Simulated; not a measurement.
# Eu2Mo2In8, r2SCAN: a self-consistent calculation at fixed positions

Program: an electronic-structure code (development build), plane waves with its own PAW datasets. The cell is a known structure type with other elements put in, then strained and with its atoms displaced. It was generated, and needn't be a real material.

## Input

Lengths are in Å, energies in eV and positions fractional. Keys for the starting density, mixing and convergence are left out.

```yaml
crystal:
  lattice:
    - [4.53772, 0.013024, -0.156605]
    - [2.244772, -8.695368, -0.134194]
    - [0.256461, -0.049487, -7.584544]
  atoms:
    - { symbol: Eu, position: [0.408608, 0.234546, 0.736808] }
    - { symbol: Eu, position: [0.629133, 0.736872, 0.251693] }
    - { symbol: Mo, position: [0.748853, 0.539785, 0.780326] }
    - { symbol: Mo, position: [0.332405, 0.430682, 0.250453] }
    - { symbol: In, position: [0.143846, 0.651543, 0.968601] }
    - { symbol: In, position: [0.80555, 0.377784, 0.460014] }
    - { symbol: In, position: [0.872573, 0.325647, 0.061389] }
    - { symbol: In, position: [0.128305, 0.659148, 0.552577] }
    - { symbol: In, position: [0.511905, 0.884167, 0.742317] }
    - { symbol: In, position: [0.479235, 0.136033, 0.259833] }
    - { symbol: In, position: [0.063045, 0.025815, 0.959229] }
    - { symbol: In, position: [0.068549, 0.988096, 0.531341] }
kpoints:
  mp_grid: { grid: [4, 2, 3], shift: [0.0, 0.5, 0.0] }
magnetization:
  spin_polarized: false
scf:
  occupations: { method: fermi_dirac }
  lower_state_search: standard
hamiltonian:
  pseudopotentials: { kind: paw }
  xc: r2scan
basis:
  ecutwfc: 500
```

## Result

- Free energy: -72373.6692 eV per cell, -6031.1391 eV per atom (its zero depends on the PAW datasets)
- Energy extrapolated to zero smearing: -72373.4006 eV per cell
- Valence electrons: 166
- k-points at the start of the run: 12
- Spin: not polarised

Electrons near each atom are the smooth valence density's integral over a sphere (radii in Å: Eu 1.40, Mo 1.40, In 1.40). The spheres may overlap, only waves up to 11 Å⁻¹ are summed, and the values aren't ionic charges.

| Atom | Electrons |
|---|---|
| Eu 1 | 14.71 |
| Eu 2 | 14.67 |
| Mo 3 | 12.47 |
| Mo 4 | 12.61 |
| In 5 | 11.58 |
| In 6 | 11.62 |
| In 7 | 11.66 |
| In 8 | 11.56 |
| In 9 | 11.62 |
| In 10 | 11.53 |
| In 11 | 11.56 |
| In 12 | 11.52 |

Long-wave Fourier components of the smooth valence density, as its integral over the cell times exp(-iG·r), in electrons:

| h k l | d, Å | Re | Im |
|---|---|---|---|
| 0 1 0 | 8.701 | -11.0 | -3.51 |
| 0 0 1 | 7.571 | -0.60 | 3.78 |
| 0 1 1 | 5.749 | -6.36 | 6.19 |
| 0 1 -1 | 5.674 | 4.42 | -10.9 |
| 1 0 0 | 4.391 | -2.80 | -3.30 |
| 1 1 0 | 4.377 | -3.21 | -6.63 |
| 0 2 0 | 4.351 | -2.63 | -3.53 |
| 1 1 1 | 3.909 | 4.38 | -4.17 |
| 1 0 1 | 3.906 | 9.13 | 6.41 |
| 0 2 1 | 3.794 | 1.63 | 1.22 |
| 0 0 2 | 3.785 | -12.9 | -0.87 |
| 0 2 -1 | 3.751 | -6.33 | -15.5 |
| 1 0 -1 | 3.698 | -0.39 | -6.92 |
| 1 1 -1 | 3.680 | -4.82 | -3.50 |

This state isn't known to be the ground state.
